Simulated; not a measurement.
# BaY, a composed functional with spin-orbit coupling: a self-consistent calculation at fixed positions

Program: an electronic-structure code (development build), plane waves with its own PAW datasets. The cell is a known structure type with other elements put in, then strained and with its atoms displaced. It was generated, and needn't be a real material.

## Input

Lengths are in Å, energies in eV and positions fractional. Keys for the starting density, mixing and convergence are left out.

```yaml
crystal:
  lattice:
    - [-0.029597, 3.23575, 3.260992]
    - [3.243635, -0.046566, 3.277961]
    - [3.238105, 3.247189, -0.041036]
  atoms:
    - { symbol: Ba, position: [0.00449, 0.030988, 0.006038] }
    - { symbol: "Y", position: [0.541228, 0.554257, 0.432609] }
kpoints:
  mp_grid: { grid: [3, 3, 3], shift: [0, 0, 0] }
magnetization:
  noncollinear: true
  spin_orbit: true
scf:
  occupations: { method: fermi_dirac }
hamiltonian:
  pseudopotentials: { kind: paw_fr }
  xc:
    exchange: pbe
    correlation: pbe
    exx: { coeff: 0.484, omega: 0.241 }
basis:
  ecutwfc: 420
```

## Result

The hybrid ran on the mesh above. Its free energy and density were then corrected to a 5×5×5 mesh, by adding the change that a PBE run showed between the two meshes.

- Free energy: -9799.7476 eV per cell, -4899.8738 eV per atom (its zero depends on the PAW datasets)
- Valence electrons: 21
- k-points at the start of the run: 14
- Spin: spinor wavefunctions, with every site's spin moment under 0.01 μB

Electrons near each atom are the smooth valence density's integral over a sphere (radii in Å: Ba 1.40, Y 1.40). The spheres may overlap, only waves up to 11 Å⁻¹ are summed, and the values aren't ionic charges.

| Atom | Electrons |
|---|---|
| Ba 1 | 7.53 |
| Y 2 | 8.81 |

Long-wave Fourier components of the smooth valence density, as its integral over the cell times exp(-iG·r), in electrons:

| h k l | d, Å | Re | Im |
|---|---|---|---|
| 0 1 0 | 3.802 | -1.34 | 1.22 |
| 0 0 1 | 3.793 | -1.05 | -2.83 |
| 1 0 0 | 3.776 | -1.41 | 1.50 |
| 1 1 1 | 3.731 | -1.69 | -0.10 |
| 1 1 0 | 3.289 | 8.31 | -3.99 |
| 1 0 1 | 3.264 | 9.20 | 0.67 |
| 0 1 1 | 3.256 | 9.13 | -0.40 |
| 0 1 -1 | 2.338 | 4.60 | -2.88 |
| 1 0 -1 | 2.323 | 4.76 | -2.31 |
| 1 -1 0 | 2.318 | 5.53 | 0.61 |
| 1 2 1 | 2.305 | 4.85 | -2.63 |
| 2 1 1 | 2.297 | 5.06 | -2.06 |
| 1 1 2 | 2.293 | 5.24 | 0.35 |
| 1 1 -1 | 1.992 | -0.54 | 2.26 |

This state isn't known to be the ground state.
